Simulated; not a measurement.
# Zn2CuAs2O8, r2SCAN: a self-consistent calculation at fixed positions

Program: an electronic-structure code (development build), plane waves with its own PAW datasets. The cell is a slab in vacuum. It was generated, and needn't be a real material.

## Input

Lengths are in Å, energies in eV and positions fractional. Keys for the starting density, mixing and convergence are left out.

```yaml
crystal:
  lattice:
    - [5.012209, 0.0, 0.0]
    - [0.532889, 6.609857, 0.0]
    - [0.0, 0.0, 20.34164871]
  atoms:
    - { symbol: Zn, position: [0.939741, 0.027863, 0.54454173] }
    - { symbol: Zn, position: [0.645175, 0.741094, 0.44702088] }
    - { symbol: Cu, position: [0.310774, 0.365406, 0.49770943] }
    - { symbol: As, position: [0.804128, 0.229246, 0.4178619] }
    - { symbol: As, position: [0.790364, 0.497051, 0.5793305] }
    - { symbol: O, position: [0.147897, 0.312358, 0.42037927] }
    - { symbol: O, position: [0.481974, 0.457766, 0.5821381] }
    - { symbol: O, position: [0.756193, 0.022637, 0.46623364] }
    - { symbol: O, position: [0.869804, 0.734142, 0.53143787] }
    - { symbol: O, position: [0.353937, 0.959912, 0.55414884] }
    - { symbol: O, position: [0.234463, 0.794626, 0.43499412] }
    - { symbol: O, position: [0.656467, 0.463139, 0.4503127] }
    - { symbol: O, position: [0.959108, 0.302793, 0.54388686] }
kpoints:
  mp_grid: { grid: [4, 3, 1], shift: [0.0, 0.0, 0.0] }
magnetization:
  spin_polarized: false
scf:
  occupations: { method: gaussian, width: 0.1009 }
  lower_state_search: "off"
hamiltonian:
  pseudopotentials: { kind: paw }
  xc: r2scan
efield:
  axis: 3
  dipole_correction: true
  amplitude: -0.099
basis:
  ecutwfc: 500
```

## Result

- Free energy: -27544.0196 eV per cell, -2118.7707 eV per atom (its zero depends on the PAW datasets)
- Energy extrapolated to zero smearing: -27543.9843 eV per cell
- Valence electrons: 121
- k-points at the start of the run: 7
- Spin: not polarised

Electrons near each atom are the smooth valence density's integral over a sphere (radii in Å: Zn 1.40, Cu 1.40, As 1.40, O 0.95). The spheres may overlap, only waves up to 11 Å⁻¹ are summed, and the values aren't ionic charges.

| Atom | Electrons |
|---|---|
| Zn 1 | 11.95 |
| Zn 2 | 11.58 |
| Cu 3 | 18.71 |
| As 4 | 15.13 |
| As 5 | 16.00 |
| O 6 | 5.64 |
| O 7 | 5.84 |
| O 8 | 5.84 |
| O 9 | 5.63 |
| O 10 | 5.31 |
| O 11 | 5.30 |
| O 12 | 5.77 |
| O 13 | 5.91 |

Long-wave Fourier components of the smooth valence density, as its integral over the cell times exp(-iG·r), in electrons:

| h k l | d, Å | Re | Im |
|---|---|---|---|
| 0 0 1 | 20.342 | -112 | -1.68 |
| 0 0 2 | 10.171 | 87.6 | 2.78 |
| 0 0 3 | 6.780 | -54.2 | -2.92 |
| 0 1 0 | 6.610 | -16.2 | -19.4 |
| 0 1 1 | 6.286 | 11.3 | 13.1 |
| 0 1 -1 | 6.286 | 17.2 | 22.0 |
| 0 1 2 | 5.542 | -4.93 | -5.77 |
| 0 1 -2 | 5.542 | -13.6 | -19.5 |
| 0 0 4 | 5.085 | 20.2 | 2.06 |
| 1 0 0 | 4.996 | 5.35 | 20.1 |
| 1 0 1 | 4.852 | -4.45 | -15.7 |
| 1 0 -1 | 4.852 | -4.95 | -18.8 |
| 0 1 3 | 4.733 | -0.36 | 0.52 |
| 0 1 -3 | 4.733 | 6.39 | 12.7 |

This state isn't known to be the ground state.
